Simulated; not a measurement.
# YGe2Hf2, PBE: a self-consistent calculation at fixed positions

Program: an electronic-structure code (development build), plane waves with its own PAW datasets. The cell is a known structure type with other elements put in, at an estimated volume. It was generated, and needn't be a real material.

## Input

Lengths are in Å, energies in eV and positions fractional. Keys for the starting density, mixing and convergence are left out.

```yaml
crystal:
  lattice:
    - [4.386184, 0.0, 0.0]
    - [-2.193092, 3.79855, 0.0]
    - [0.0, 0.0, 6.987645]
  atoms:
    - { symbol: "Y", position: [0.0, 0.0, 0.0] }
    - { symbol: Ge, position: [0.3333, 0.6667, 0.2573] }
    - { symbol: Ge, position: [0.6667, 0.3333, 0.7427] }
    - { symbol: Hf, position: [0.3333, 0.6667, 0.642] }
    - { symbol: Hf, position: [0.6667, 0.3333, 0.358] }
kpoints:
  mp_grid: { grid: [5, 5, 3], shift: [0.0, 0.0, 0.5] }
magnetization:
  spin_polarized: false
scf:
  occupations: { method: fermi_dirac }
  lower_state_search: "off"
hamiltonian:
  pseudopotentials: { kind: paw }
  xc: pbe
basis:
  ecutwfc: 420
```

## Result

- Free energy: -43883.2395 eV per cell, -8776.6479 eV per atom (its zero depends on the PAW datasets)
- Energy extrapolated to zero smearing: -43883.1424 eV per cell
- Valence electrons: 91
- k-points at the start of the run: 24
- Spin: not polarised

Electrons near each atom are the smooth valence density's integral over a sphere (radii in Å: Y 1.40, Ge 1.40, Hf 1.40). The spheres may overlap, only waves up to 11 Å⁻¹ are summed, and the values aren't ionic charges.

| Atom | Electrons |
|---|---|
| Y 1 | 8.85 |
| Ge 2 | 13.38 |
| Ge 3 | 13.38 |
| Hf 4 | 24.03 |
| Hf 5 | 24.03 |

Long-wave Fourier components of the smooth valence density, as its integral over the cell times exp(-iG·r), in electrons:

| h k l | d, Å | Re | Im |
|---|---|---|---|
| 0 0 1 | 6.988 | -21.8 | 0.00 |
| 0 1 0 | 3.799 | -24.2 | 0.00 |
| 1 0 0 | 3.799 | -24.2 | 0.00 |
| 1 -1 0 | 3.799 | -24.2 | 0.00 |
| 0 0 2 | 3.494 | -22.9 | 0.00 |
| 0 1 1 | 3.337 | 10.9 | 0.00 |
| 0 1 -1 | 3.337 | 25.0 | 0.00 |
| 1 0 1 | 3.337 | 25.0 | 0.00 |
| 1 0 -1 | 3.337 | 10.9 | 0.00 |
| 1 -1 1 | 3.337 | 10.9 | 0.00 |
| 1 -1 -1 | 3.337 | 25.0 | 0.00 |
| 0 1 2 | 2.571 | 41.1 | 0.00 |
| 0 1 -2 | 2.571 | -8.46 | 0.00 |
| 1 0 2 | 2.571 | -8.46 | 0.00 |

This state isn't known to be the ground state.
